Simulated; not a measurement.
# Lu6MoTl2, a composed functional +U: a self-consistent calculation at fixed positions

Program: an electronic-structure code (development build), plane waves with its own PAW datasets. The cell is a known structure type with other elements put in, then strained and with its atoms displaced. It was generated, and needn't be a real material.

## Input

Lengths are in Å, energies in eV and positions fractional. Keys for the starting density, mixing and convergence are left out.

```yaml
crystal:
  lattice:
    - [3.951266, 6.826434, 0.005322]
    - [-3.934695, 6.816867, 0.009306]
    - [-0.00214, 0.004537, 4.235868]
  atoms:
    - { symbol: Lu, position: [0.27181, 0.729482, 0.035007] }
    - { symbol: Lu, position: [0.754964, 0.993036, 0.981117] }
    - { symbol: Lu, position: [0.001857, 0.23339, 0.994068] }
    - { symbol: Mo, position: [0.997714, 0.00715, 0.505227] }
    - { symbol: Lu, position: [0.606491, 0.371974, 0.474379] }
    - { symbol: Lu, position: [0.411361, 0.997126, 0.51478] }
    - { symbol: Lu, position: [0.994533, 0.60305, 0.469847] }
    - { symbol: Tl, position: [0.349899, 0.33343, 0.999797] }
    - { symbol: Tl, position: [0.664662, 0.662329, 0.993156] }
kpoints:
  mp_grid: { grid: [3, 3, 4], shift: [0.5, 0.0, 0.5] }
magnetization:
  spin_polarized: false
scf:
  occupations: { method: fermi_dirac }
  lower_state_search: "off"
hamiltonian:
  pseudopotentials: { kind: paw }
  xc: { exchange: r2scan, correlation: pbe }
  hubbard:
    projectors: all-electron-ortho-atomic
    sites: [{ species: Mo, l: d, u: 3.72, j: 0.54 }]
basis:
  ecutwfc: 500
```

## Result

- Free energy: -116326.0474 eV per cell, -12925.1164 eV per atom (its zero depends on the PAW datasets)
- Energy extrapolated to zero smearing: -116325.9068 eV per cell
- Valence electrons: 190
- k-points at the start of the run: 18
- Spin: not polarised

Electrons near each atom are the smooth valence density's integral over a sphere (radii in Å: Lu 1.40, Mo 1.40, Tl 1.40). The spheres may overlap, only waves up to 11 Å⁻¹ are summed, and the values aren't ionic charges.

| Atom | Electrons |
|---|---|
| Lu 1 | 22.91 |
| Lu 2 | 22.97 |
| Lu 3 | 22.96 |
| Mo 4 | 12.74 |
| Lu 5 | 22.84 |
| Lu 6 | 22.74 |
| Lu 7 | 22.74 |
| Tl 8 | 11.62 |
| Tl 9 | 11.59 |

Eigenvalues of the Hubbard occupation matrices (for one spin):

- Mo 4 4d: 0.41 0.53 0.55 0.64 0.71

Long-wave Fourier components of the smooth valence density, as its integral over the cell times exp(-iG·r), in electrons:

| h k l | d, Å | Re | Im |
|---|---|---|---|
| 1 0 0 | 6.835 | 5.95 | 3.60 |
| 1 1 0 | 6.822 | 12.1 | 3.67 |
| 0 1 0 | 6.820 | 11.9 | -2.08 |
| 0 0 1 | 4.236 | 8.52 | -5.67 |
| 2 1 0 | 3.944 | -18.4 | -1.71 |
| 1 -1 0 | 3.943 | -17.7 | 1.89 |
| 1 2 0 | 3.936 | -17.0 | -11.3 |
| 1 1 1 | 3.602 | 18.1 | -8.15 |
| 0 1 1 | 3.602 | 13.8 | 12.2 |
| 1 0 1 | 3.601 | 6.97 | -2.95 |
| 1 0 -1 | 3.600 | 14.3 | -0.51 |
| 0 1 -1 | 3.595 | 5.19 | -7.07 |
| 1 1 -1 | 3.595 | 13.8 | 2.90 |
| 2 0 0 | 3.417 | 15.4 | 6.40 |

This state isn't known to be the ground state.
